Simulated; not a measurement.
# Co4Tl4, r2SCAN: a self-consistent calculation at fixed positions

Program: an electronic-structure code (development build), plane waves with its own PAW datasets. The cell is a known structure type with other elements put in, at an estimated volume. It was generated, and needn't be a real material.

## Input

Lengths are in Å, energies in eV and positions fractional. Keys for the starting density, mixing and convergence are left out.

```yaml
crystal:
  lattice:
    - [5.160837, 0.0, 0.0]
    - [0.0, 5.160837, 0.0]
    - [0.0, 0.0, 5.160837]
  atoms:
    - { symbol: Co, position: [0.14, 0.14, 0.14] }
    - { symbol: Co, position: [0.36, 0.86, 0.64] }
    - { symbol: Co, position: [0.64, 0.36, 0.86] }
    - { symbol: Co, position: [0.86, 0.64, 0.36] }
    - { symbol: Tl, position: [0.843, 0.843, 0.843] }
    - { symbol: Tl, position: [0.657, 0.157, 0.343] }
    - { symbol: Tl, position: [0.343, 0.657, 0.157] }
    - { symbol: Tl, position: [0.157, 0.343, 0.657] }
kpoints:
  mp_grid: { grid: [4, 4, 4], shift: [0.0, 0.0, 0.0] }
magnetization:
  spin_polarized: false
scf:
  occupations: { method: gaussian, width: 0.1037 }
  lower_state_search: "off"
hamiltonian:
  pseudopotentials: { kind: paw }
  xc: r2scan
basis:
  ecutwfc: 500
```

## Result

- Free energy: -66353.5447 eV per cell, -8294.1931 eV per atom (its zero depends on the PAW datasets)
- Energy extrapolated to zero smearing: -66353.5230 eV per cell
- Valence electrons: 120
- k-points at the start of the run: 11
- Spin: not polarised

Electrons near each atom are the smooth valence density's integral over a sphere (radii in Å: Co 1.39, Tl 1.40). The spheres may overlap, only waves up to 11 Å⁻¹ are summed, and the values aren't ionic charges.

| Atom | Electrons |
|---|---|
| Co 1 | 16.47 |
| Co 2 | 16.47 |
| Co 3 | 16.47 |
| Co 4 | 16.47 |
| Tl 5 | 11.50 |
| Tl 6 | 11.50 |
| Tl 7 | 11.50 |
| Tl 8 | 11.50 |

Long-wave Fourier components of the smooth valence density, as its integral over the cell times exp(-iG·r), in electrons:

| h k l | d, Å | Re | Im |
|---|---|---|---|
| 0 1 1 | 3.649 | 0.00 | -11.8 |
| 0 1 -1 | 3.649 | 0.00 | -11.8 |
| 1 0 1 | 3.649 | 0.00 | -11.8 |
| 1 0 -1 | 3.649 | 0.00 | 11.8 |
| 1 1 0 | 3.649 | 0.00 | -11.8 |
| 1 -1 0 | 3.649 | 0.00 | -11.8 |
| 1 1 1 | 2.980 | 17.7 | 7.01 |
| 1 1 -1 | 2.980 | 17.7 | -7.01 |
| 1 -1 1 | 2.980 | 17.7 | -7.01 |
| 1 -1 -1 | 2.980 | 17.7 | 7.01 |
| 0 0 2 | 2.580 | -17.6 | 0.00 |
| 0 2 0 | 2.580 | -17.6 | 0.00 |
| 2 0 0 | 2.580 | -17.6 | 0.00 |
| 0 1 2 | 2.308 | 0.00 | -16.9 |

This state isn't known to be the ground state.
